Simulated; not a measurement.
# Zr2CaSb2, PBE with spin-orbit coupling: a self-consistent calculation at fixed positions

Program: an electronic-structure code (development build), plane waves with its own PAW datasets. The cell is a known structure type with other elements put in, at an estimated volume. It was generated, and needn't be a real material.

## Input

Lengths are in Å, energies in eV and positions fractional. Keys for the starting density, mixing and convergence are left out.

```yaml
crystal:
  lattice:
    - [4.506598, 0.0, 0.0]
    - [-2.253299, 3.902829, 0.0]
    - [0.0, 0.0, 7.57425]
  atoms:
    - { symbol: Zr, position: [0.3333, 0.6667, 0.6307] }
    - { symbol: Zr, position: [0.6667, 0.3333, 0.3693] }
    - { symbol: Ca, position: [0.0, 0.0, 0.0] }
    - { symbol: Sb, position: [0.3333, 0.6667, 0.2571] }
    - { symbol: Sb, position: [0.6667, 0.3333, 0.7429] }
kpoints:
  mp_grid: { grid: [5, 5, 3], shift: [0.0, 0.0, 0.0] }
magnetization:
  noncollinear: true
  spin_orbit: true
scf:
  occupations: { method: fermi_dirac }
hamiltonian:
  pseudopotentials: { kind: paw_fr }
  xc: pbe
basis:
  ecutwfc: 420
```

## Result

- Free energy: -23162.1832 eV per cell, -4632.4366 eV per atom (its zero depends on the PAW datasets)
- Energy extrapolated to zero smearing: -23162.0974 eV per cell
- Valence electrons: 64
- k-points at the start of the run: 24
- Spin: spinor wavefunctions, with every site's spin moment under 0.01 μB

Electrons near each atom are the smooth valence density's integral over a sphere (radii in Å: Zr 1.40, Ca 1.40, Sb 1.40). The spheres may overlap, only waves up to 11 Å⁻¹ are summed, and the values aren't ionic charges.

| Atom | Electrons |
|---|---|
| Zr 1 | 10.18 |
| Zr 2 | 10.18 |
| Ca 3 | 8.43 |
| Sb 4 | 13.49 |
| Sb 5 | 13.49 |

Long-wave Fourier components of the smooth valence density, as its integral over the cell times exp(-iG·r), in electrons:

| h k l | d, Å | Re | Im |
|---|---|---|---|
| 0 0 1 | 7.574 | -6.80 | 0.00 |
| 1 0 0 | 3.903 | -11.7 | 0.00 |
| 0 1 0 | 3.903 | -11.7 | 0.00 |
| 1 -1 0 | 3.903 | -11.7 | 0.00 |
| 0 0 2 | 3.787 | -15.4 | 0.00 |
| 1 0 1 | 3.469 | 2.85 | 0.00 |
| 1 0 -1 | 3.469 | 20.0 | 0.00 |
| 0 1 1 | 3.469 | 20.0 | 0.00 |
| 0 1 -1 | 3.469 | 2.85 | 0.00 |
| 1 -1 1 | 3.469 | 20.0 | 0.00 |
| 1 -1 -1 | 3.469 | 2.86 | 0.00 |
| 1 0 2 | 2.718 | 5.86 | 0.00 |
| 1 0 -2 | 2.718 | 21.4 | 0.00 |
| 0 1 2 | 2.718 | 21.4 | 0.00 |

This state isn't known to be the ground state.
